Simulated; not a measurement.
# Li4Tl6Sm2, r2SCAN: a self-consistent calculation at fixed positions

Program: an electronic-structure code (development build), plane waves with its own PAW datasets. The cell is a known structure type with other elements put in, at an estimated volume. It was generated, and needn't be a real material.

## Input

Lengths are in Å, energies in eV and positions fractional. Keys for the starting density, mixing and convergence are left out.

```yaml
crystal:
  lattice:
    - [0.0, 5.48524217, 0.0]
    - [5.89648147, -2.74262058, 0.0]
    - [0.0, 0.0, -8.6088619]
  atoms:
    - { symbol: Li, position: [0.6595, 0.319, 0.25] }
    - { symbol: Li, position: [0.6595, 0.319, 0.75] }
    - { symbol: Li, position: [0.3405, 0.681, 0.25] }
    - { symbol: Li, position: [0.3405, 0.681, 0.75] }
    - { symbol: Tl, position: [0.5, 0.0, 0.0] }
    - { symbol: Tl, position: [0.5, 0.0, 0.5] }
    - { symbol: Tl, position: [0.8569, 0.7138, 0.25] }
    - { symbol: Tl, position: [0.8569, 0.7138, 0.75] }
    - { symbol: Tl, position: [0.1431, 0.2862, 0.25] }
    - { symbol: Tl, position: [0.1431, 0.2862, 0.75] }
    - { symbol: Sm, position: [0.0, 0.0, 0.0], spin: 5.0 }
    - { symbol: Sm, position: [0.0, 0.0, 0.5], spin: 5.0 }
kpoints:
  mp_grid: { grid: [4, 3, 2], shift: [0.5, 0.5, 0.0] }
magnetization:
  spin_polarized: true
scf:
  occupations: { method: fermi_dirac }
hamiltonian:
  pseudopotentials: { kind: paw }
  xc: r2scan
basis:
  ecutwfc: 500
```

## Result

- Free energy: -86082.0755 eV per cell, -7173.5063 eV per atom (its zero depends on the PAW datasets)
- Energy extrapolated to zero smearing: -86081.9143 eV per cell
- Valence electrons: 122
- k-points at the start of the run: 12
- Spin: collinear
- Total spin moment of the cell: about 13.4 μB

Electrons near each atom are the smooth valence density's integral over a sphere (radii in Å: Li 1.40, Tl 1.40, Sm 1.40). The spheres may overlap, only waves up to 11 Å⁻¹ are summed, and the values aren't ionic charges. The spin moments are the program's own, from other spheres that don't overlap.

| Atom | Electrons | Spin moment, μB |
|---|---|---|
| Li 1 | 2.92 | 0.00 |
| Li 2 | 2.92 | 0.00 |
| Li 3 | 2.92 | 0.00 |
| Li 4 | 2.92 | 0.00 |
| Tl 5 | 11.49 | 0.08 |
| Tl 6 | 11.49 | 0.08 |
| Tl 7 | 11.54 | 0.03 |
| Tl 8 | 11.54 | 0.03 |
| Tl 9 | 11.54 | 0.03 |
| Tl 10 | 11.54 | 0.03 |
| Sm 11 | 14.21 | 5.71 |
| Sm 12 | 14.21 | 5.71 |

Long-wave Fourier components of the smooth valence density, as its integral over the cell times exp(-iG·r), in electrons:

| h k l | d, Å | Re | Im |
|---|---|---|---|
| 0 1 0 | 5.896 | 34.2 | 0.00 |
| 1 0 0 | 4.974 | 24.6 | 0.00 |
| 1 -1 0 | 4.974 | 24.6 | 0.00 |
| 0 0 2 | 4.304 | -4.62 | 0.00 |
| 0 1 2 | 3.477 | 46.2 | 0.00 |
| 0 1 -2 | 3.477 | 46.2 | 0.00 |
| 1 0 2 | 3.255 | -10.9 | 0.00 |
| 1 0 -2 | 3.255 | -10.9 | 0.00 |
| 1 -1 2 | 3.255 | -10.8 | 0.00 |
| 1 -1 -2 | 3.255 | -10.8 | 0.00 |
| 1 -2 0 | 3.195 | -15.1 | 0.00 |
| 1 1 0 | 3.195 | -15.1 | 0.00 |
| 0 2 0 | 2.948 | 2.14 | 0.00 |
| 2 -1 0 | 2.743 | 59.7 | 0.00 |

This state isn't known to be the ground state. An open f shell has many self-consistent states, and a run often ends in a higher one.
